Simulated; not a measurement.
# Mn6Ge6Zr, r2SCAN: a self-consistent calculation at fixed positions

Program: an electronic-structure code (development build), plane waves with its own PAW datasets. The cell matches entry 1521308 of the Crystallography Open Database, at 1.009 times its volume per atom.

## Input

Lengths are in Å, energies in eV and positions fractional. Keys for the starting density, mixing and convergence are left out.

```yaml
crystal:
  lattice:
    - [2.578661, 4.466369, 0.0]
    - [-2.578661, 4.466369, 0.0]
    - [0.0, 0.0, 8.128148]
  atoms:
    - { symbol: Mn, position: [0.5, 0.5, 0.252] }
    - { symbol: Mn, position: [0.5, 0.0, 0.252] }
    - { symbol: Mn, position: [0.0, 0.5, 0.252] }
    - { symbol: Mn, position: [0.0, 0.5, 0.748] }
    - { symbol: Mn, position: [0.5, 0.0, 0.748] }
    - { symbol: Mn, position: [0.5, 0.5, 0.748] }
    - { symbol: Ge, position: [0.3333, 0.3334, 0.5] }
    - { symbol: Ge, position: [0.6666, 0.6667, 0.5] }
    - { symbol: Zr, position: [0.0, 0.0, 0.5] }
    - { symbol: Ge, position: [0.0, 0.0, 0.163] }
    - { symbol: Ge, position: [0.0, 0.0, 0.837] }
    - { symbol: Ge, position: [0.3333, 0.3334, 0.0] }
    - { symbol: Ge, position: [0.6666, 0.6667, 0.0] }
kpoints:
  mp_grid: { grid: [4, 4, 3], shift: [0.0, 0.0, 0.5] }
magnetization:
  spin_polarized: false
scf:
  occupations: { method: fermi_dirac }
  lower_state_search: "off"
hamiltonian:
  pseudopotentials: { kind: paw }
  xc: r2scan
basis:
  ecutwfc: 500
```

## Result

- Free energy: -53435.2336 eV per cell, -4110.4026 eV per atom (its zero depends on the PAW datasets)
- Energy extrapolated to zero smearing: -53434.8791 eV per cell
- Valence electrons: 186
- k-points at the start of the run: 14
- Spin: not polarised

Electrons near each atom are the smooth valence density's integral over a sphere (radii in Å: Mn 1.40, Ge 1.40, Zr 1.40). The spheres may overlap, only waves up to 11 Å⁻¹ are summed, and the values aren't ionic charges.

| Atom | Electrons |
|---|---|
| Mn 1 | 14.88 |
| Mn 2 | 14.88 |
| Mn 3 | 14.88 |
| Mn 4 | 14.88 |
| Mn 5 | 14.88 |
| Mn 6 | 14.88 |
| Ge 7 | 13.32 |
| Ge 8 | 13.32 |
| Zr 9 | 9.96 |
| Ge 10 | 13.05 |
| Ge 11 | 13.05 |
| Ge 12 | 13.10 |
| Ge 13 | 13.10 |

Long-wave Fourier components of the smooth valence density, as its integral over the cell times exp(-iG·r), in electrons:

| h k l | d, Å | Re | Im |
|---|---|---|---|
| 0 0 1 | 8.128 | 1.90 | 0.00 |
| 0 1 0 | 4.466 | -16.7 | 0.01 |
| 1 0 0 | 4.466 | -16.7 | -0.01 |
| 1 1 0 | 4.466 | -16.7 | 0.00 |
| 0 0 2 | 4.064 | -30.6 | 0.00 |
| 0 1 1 | 3.914 | 4.17 | 0.00 |
| 0 1 -1 | 3.914 | 4.17 | 0.00 |
| 1 0 1 | 3.914 | 4.17 | 0.00 |
| 1 0 -1 | 3.914 | 4.17 | 0.00 |
| 1 1 1 | 3.914 | 4.17 | 0.00 |
| 1 1 -1 | 3.914 | 4.17 | 0.00 |
| 0 1 2 | 3.006 | -1.49 | 0.01 |
| 0 1 -2 | 3.006 | -1.49 | 0.01 |
| 1 0 2 | 3.006 | -1.49 | -0.01 |

This state isn't known to be the ground state.
